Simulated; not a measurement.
# NS2Cl6Sb, PBEsol: a self-consistent calculation at fixed positions

Program: an electronic-structure code (development build), plane waves with its own PAW datasets. The cell is strained, with displaced atoms. It was generated, and needn't be a real material.

## Input

Lengths are in Å, energies in eV and positions fractional. Keys for the starting density, mixing and convergence are left out.

```yaml
crystal:
  lattice:
    - [0.057705, -0.020903, 7.005593]
    - [4.691152, -4.035523, 3.552536]
    - [4.721338, 4.137992, -3.476638]
  atoms:
    - { symbol: "N", position: [0.998707, 0.499465, 0.494503] }
    - { symbol: S, position: [0.186287, 0.314851, 0.683217] }
    - { symbol: S, position: [0.824262, 0.684505, 0.322265] }
    - { symbol: Cl, position: [0.298012, 0.703145, 0.293595] }
    - { symbol: Cl, position: [0.715272, 0.285163, 0.706533] }
    - { symbol: Sb, position: [0.994352, 0.002955, 0.001838] }
    - { symbol: Cl, position: [0.23132, 0.186399, 0.174132] }
    - { symbol: Cl, position: [0.23502, 0.820396, 0.820105] }
    - { symbol: Cl, position: [0.756517, 0.187478, 0.179155] }
    - { symbol: Cl, position: [0.762741, 0.816426, 0.823899] }
kpoints:
  mp_grid: { grid: [4, 3, 3], shift: [0.5, 0.0, 0.5] }
magnetization:
  spin_polarized: false
scf:
  occupations: { method: cold, width: 0.0928 }
  lower_state_search: "off"
hamiltonian:
  pseudopotentials: { kind: paw }
  xc: pbesol
basis:
  ecutwfc: 420
```

## Result

- Free energy: -14924.4129 eV per cell, -1492.4413 eV per atom (its zero depends on the PAW datasets)
- Energy extrapolated to zero smearing: -14924.4129 eV per cell
- Valence electrons: 74
- k-points at the start of the run: 18
- Spin: not polarised

Electrons near each atom are the smooth valence density's integral over a sphere (radii in Å: N 1.02, S 1.32, Cl 1.28, Sb 1.40). The spheres may overlap, only waves up to 11 Å⁻¹ are summed, and the values aren't ionic charges.

| Atom | Electrons |
|---|---|
| N 1 | 5.43 |
| S 2 | 5.73 |
| S 3 | 5.94 |
| Cl 4 | 6.17 |
| Cl 5 | 6.20 |
| Sb 6 | 13.26 |
| Cl 7 | 6.18 |
| Cl 8 | 6.19 |
| Cl 9 | 6.20 |
| Cl 10 | 6.18 |

Long-wave Fourier components of the smooth valence density, as its integral over the cell times exp(-iG·r), in electrons:

| h k l | d, Å | Re | Im |
|---|---|---|---|
| 0 0 1 | 6.228 | 11.5 | -0.14 |
| 0 1 0 | 6.096 | 10.9 | -0.53 |
| 1 1 0 | 5.663 | 11.2 | 0.29 |
| 1 0 -1 | 5.575 | 11.1 | 0.25 |
| 1 1 -1 | 5.329 | 18.4 | 0.20 |
| 1 0 0 | 5.296 | 19.0 | 0.44 |
| 0 1 1 | 4.705 | 20.5 | 0.26 |
| 0 1 -1 | 4.075 | 20.4 | -0.98 |
| 1 1 1 | 3.565 | 12.9 | 0.01 |
| 1 0 -2 | 3.530 | 13.0 | 0.34 |
| 1 2 0 | 3.524 | 12.7 | -0.23 |
| 2 1 -1 | 3.502 | 11.0 | -0.49 |
| 1 -1 -1 | 3.472 | 12.8 | 0.43 |
| 1 0 1 | 3.321 | 3.23 | 0.26 |

This state isn't known to be the ground state.
